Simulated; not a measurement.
# AuPbTb, PBE: a self-consistent calculation at fixed positions

Program: an electronic-structure code (development build), plane waves with its own PAW datasets. The cell is strained, with displaced atoms. It was generated, and needn't be a real material.

## Input

Lengths are in Å, energies in eV and positions fractional. Keys for the starting density, mixing and convergence are left out.

```yaml
crystal:
  lattice:
    - [-0.065427, 3.433574, 3.44192]
    - [3.33627, 0.014611, 3.361882]
    - [3.410014, 3.427281, -0.059134]
  atoms:
    - { symbol: Au, position: [0.210865, 0.249064, 0.263424] }
    - { symbol: Pb, position: [0.961984, 0.003428, 0.991002] }
    - { symbol: Tb, position: [0.516721, 0.52482, 0.506267] }
kpoints:
  mp_grid: { grid: [5, 5, 5], shift: [0.5, 0.0, 0.0] }
magnetization:
  spin_polarized: true
scf:
  occupations: { method: fermi_dirac }
hamiltonian:
  pseudopotentials: { kind: paw }
  xc: pbe
basis:
  ecutwfc: 420
```

## Result

- Free energy: -35001.2240 eV per cell, -11667.0747 eV per atom (its zero depends on the PAW datasets)
- Energy extrapolated to zero smearing: -35001.1193 eV per cell
- Valence electrons: 52
- k-points at the start of the run: 63
- Spin: collinear
- Total spin moment of the cell: about 5.8 μB

Electrons near each atom are the smooth valence density's integral over a sphere (radii in Å: Au 1.40, Pb 1.40, Tb 1.40). The spheres may overlap, only waves up to 11 Å⁻¹ are summed, and the values aren't ionic charges. The spin moments are the program's own, from other spheres that don't overlap.

| Atom | Electrons | Spin moment, μB |
|---|---|---|
| Au 1 | 17.98 | -0.01 |
| Pb 2 | 12.14 | -0.01 |
| Tb 3 | 16.78 | 5.78 |

Long-wave Fourier components of the smooth valence density, as its integral over the cell times exp(-iG·r), in electrons:

| h k l | d, Å | Re | Im |
|---|---|---|---|
| 1 0 0 | 4.007 | -0.92 | -10.2 |
| 0 0 1 | 3.997 | -5.45 | -13.2 |
| 1 1 1 | 3.906 | -6.36 | 20.6 |
| 0 1 0 | 3.884 | -3.96 | -12.2 |
| 1 1 0 | 3.429 | 7.93 | -4.69 |
| 1 0 1 | 3.423 | 7.79 | -1.43 |
| 0 1 1 | 3.404 | 7.90 | -1.14 |
| 1 0 -1 | 2.466 | 24.4 | 3.52 |
| 2 1 1 | 2.430 | 22.4 | 2.78 |
| 1 1 2 | 2.417 | 23.7 | -0.58 |
| 0 1 -1 | 2.415 | 24.3 | -0.70 |
| 1 -1 0 | 2.410 | 23.9 | 4.13 |
| 1 2 1 | 2.368 | 22.7 | -1.18 |
| 2 1 0 | 2.093 | -7.12 | 11.5 |

This state isn't known to be the ground state. An open f shell has many self-consistent states, and a run often ends in a higher one.
